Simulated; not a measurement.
# BaNiLi2O5, a composed functional: a self-consistent calculation at fixed positions

Program: an electronic-structure code (development build), plane waves with its own PAW datasets. The cell is a known structure type with other elements put in, then strained and with its atoms displaced. It was generated, and needn't be a real material.

## Input

Lengths are in Å, energies in eV and positions fractional. Keys for the starting density, mixing and convergence are left out.

```yaml
crystal:
  lattice:
    - [-0.029772, 5.311683, -0.082681]
    - [3.560802, -0.019444, -0.035334]
    - [1.818671, 2.727355, -5.180104]
  atoms:
    - { symbol: Ba, position: [0.994409, 0.953133, 0.984037] }
    - { symbol: Ni, position: [0.505025, 0.521124, 0.9798] }
    - { symbol: Li, position: [0.715933, 0.24678, 0.59278] }
    - { symbol: Li, position: [0.297097, 0.832124, 0.392579] }
    - { symbol: O, position: [0.103581, 0.356478, 0.289668] }
    - { symbol: O, position: [0.591993, 0.421349, 0.286776] }
    - { symbol: O, position: [0.882112, 0.61412, 0.728561] }
    - { symbol: O, position: [0.409778, 0.66151, 0.683159] }
    - { symbol: O, position: [0.514999, 0.012119, 0.982341] }
kpoints:
  mp_grid: { grid: [4, 5, 4], shift: [0.5, 0.0, 0.5] }
magnetization:
  spin_polarized: false
scf:
  occupations: { method: fermi_dirac }
  lower_state_search: "off"
hamiltonian:
  pseudopotentials: { kind: paw }
  xc: { exchange: pbe, correlation: lyp }
basis:
  ecutwfc: 420
```

## Result

- Free energy: -15033.4936 eV per cell, -1670.3882 eV per atom (its zero depends on the PAW datasets)
- Energy extrapolated to zero smearing: -15033.3287 eV per cell
- Valence electrons: 64
- k-points at the start of the run: 40
- Spin: not polarised

Electrons near each atom are the smooth valence density's integral over a sphere (radii in Å: Ba 1.40, Ni 1.38, Li 1.40, O 0.95). The spheres may overlap, only waves up to 11 Å⁻¹ are summed, and the values aren't ionic charges.

| Atom | Electrons |
|---|---|
| Ba 1 | 7.55 |
| Ni 2 | 18.96 |
| Li 3 | 3.39 |
| Li 4 | 3.18 |
| O 5 | 5.50 |
| O 6 | 5.49 |
| O 7 | 5.60 |
| O 8 | 5.50 |
| O 9 | 5.78 |

Long-wave Fourier components of the smooth valence density, as its integral over the cell times exp(-iG·r), in electrons:

| h k l | d, Å | Re | Im |
|---|---|---|---|
| 0 0 1 | 5.118 | 18.4 | 2.91 |
| 1 0 1 | 4.775 | -16.4 | 0.09 |
| 1 0 0 | 4.654 | -16.7 | 1.67 |
| 0 1 1 | 3.384 | -13.4 | 2.04 |
| 0 1 0 | 3.341 | -17.3 | 3.62 |
| 1 -1 0 | 2.973 | 9.90 | 0.36 |
| 1 1 1 | 2.941 | 7.72 | 2.30 |
| 1 0 2 | 2.913 | -12.1 | -1.68 |
| 1 0 -1 | 2.830 | -9.09 | 3.09 |
| 2 0 1 | 2.655 | 6.40 | -0.16 |
| 1 1 2 | 2.589 | 13.6 | 2.39 |
| 1 -1 1 | 2.571 | 13.6 | -0.79 |
| 1 -1 -1 | 2.570 | 12.3 | 0.77 |
| 0 0 2 | 2.559 | 5.78 | 4.22 |

This state isn't known to be the ground state.
